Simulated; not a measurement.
# Si4O2N4, r2SCAN0: a self-consistent calculation at fixed positions

Program: an electronic-structure code (development build), plane waves with its own PAW datasets. The cell matches entry 1001781 of the Crystallography Open Database, at 0.979 times its volume per atom.

## Input

Lengths are in Å, energies in eV and positions fractional. Keys for the starting density, mixing and convergence are left out.

```yaml
crystal:
  lattice:
    - [4.410984, 2.741721, 0.0]
    - [4.410984, -2.741721, 0.0]
    - [0.0, 0.0, -4.838974]
  atoms:
    - { symbol: Si, position: [0.33, 0.032, 0.729] }
    - { symbol: Si, position: [0.67, 0.968, 0.229] }
    - { symbol: Si, position: [0.968, 0.67, 0.729] }
    - { symbol: Si, position: [0.032, 0.33, 0.229] }
    - { symbol: O, position: [0.204, 0.796, 0.77] }
    - { symbol: O, position: [0.796, 0.204, 0.27] }
    - { symbol: "N", position: [0.3465, 0.0931, 0.374] }
    - { symbol: "N", position: [0.6535, 0.9069, 0.874] }
    - { symbol: "N", position: [0.9069, 0.6535, 0.374] }
    - { symbol: "N", position: [0.0931, 0.3465, 0.874] }
kpoints:
  mp_grid: { grid: [3, 3, 2], shift: [0, 0, 0] }
magnetization:
  spin_polarized: false
scf:
  occupations: { method: fermi_dirac, width: 0.034 }
hamiltonian:
  pseudopotentials: { kind: paw }
  xc: r2scan0
basis:
  ecutwfc: 500
```

## Result

The hybrid ran on the mesh above. Its free energy and density were then corrected to a 4×4×4 mesh, by adding the change that an r2SCAN run showed between the two meshes.

- Free energy: -5243.5020 eV per cell, -524.3502 eV per atom (its zero depends on the PAW datasets)
- Valence electrons: 48
- k-points at the start of the run: 8
- Spin: not polarised

Electrons near each atom are the smooth valence density's integral over a sphere (radii in Å: Si 1.40, O 0.95, N 1.02). The spheres may overlap, only waves up to 11 Å⁻¹ are summed, and the values aren't ionic charges.

| Atom | Electrons |
|---|---|
| Si 1 | 6.23 |
| Si 2 | 6.23 |
| Si 3 | 6.23 |
| Si 4 | 6.23 |
| O 5 | 6.01 |
| O 6 | 6.01 |
| N 7 | 5.46 |
| N 8 | 5.46 |
| N 9 | 5.46 |
| N 10 | 5.46 |

Long-wave Fourier components of the smooth valence density, as its integral over the cell times exp(-iG·r), in electrons:

| h k l | d, Å | Re | Im |
|---|---|---|---|
| 0 1 0 | 4.657 | 7.46 | 0.00 |
| 1 0 0 | 4.657 | 7.46 | 0.00 |
| 1 1 0 | 4.411 | -10.4 | 0.00 |
| 0 1 1 | 3.356 | -9.29 | -0.55 |
| 0 1 -1 | 3.356 | 9.29 | -0.55 |
| 1 0 1 | 3.356 | 9.29 | 0.55 |
| 1 0 -1 | 3.356 | -9.29 | 0.55 |
| 1 -1 0 | 2.742 | -8.29 | 0.00 |
| 1 2 0 | 2.591 | -3.60 | 0.00 |
| 2 1 0 | 2.591 | -3.60 | 0.00 |
| 0 0 2 | 2.420 | -9.34 | 13.5 |
| 1 -1 1 | 2.385 | -2.64 | 7.96 |
| 1 -1 -1 | 2.385 | 2.64 | 7.96 |
| 0 2 0 | 2.329 | -5.79 | 0.00 |

This state isn't known to be the ground state.
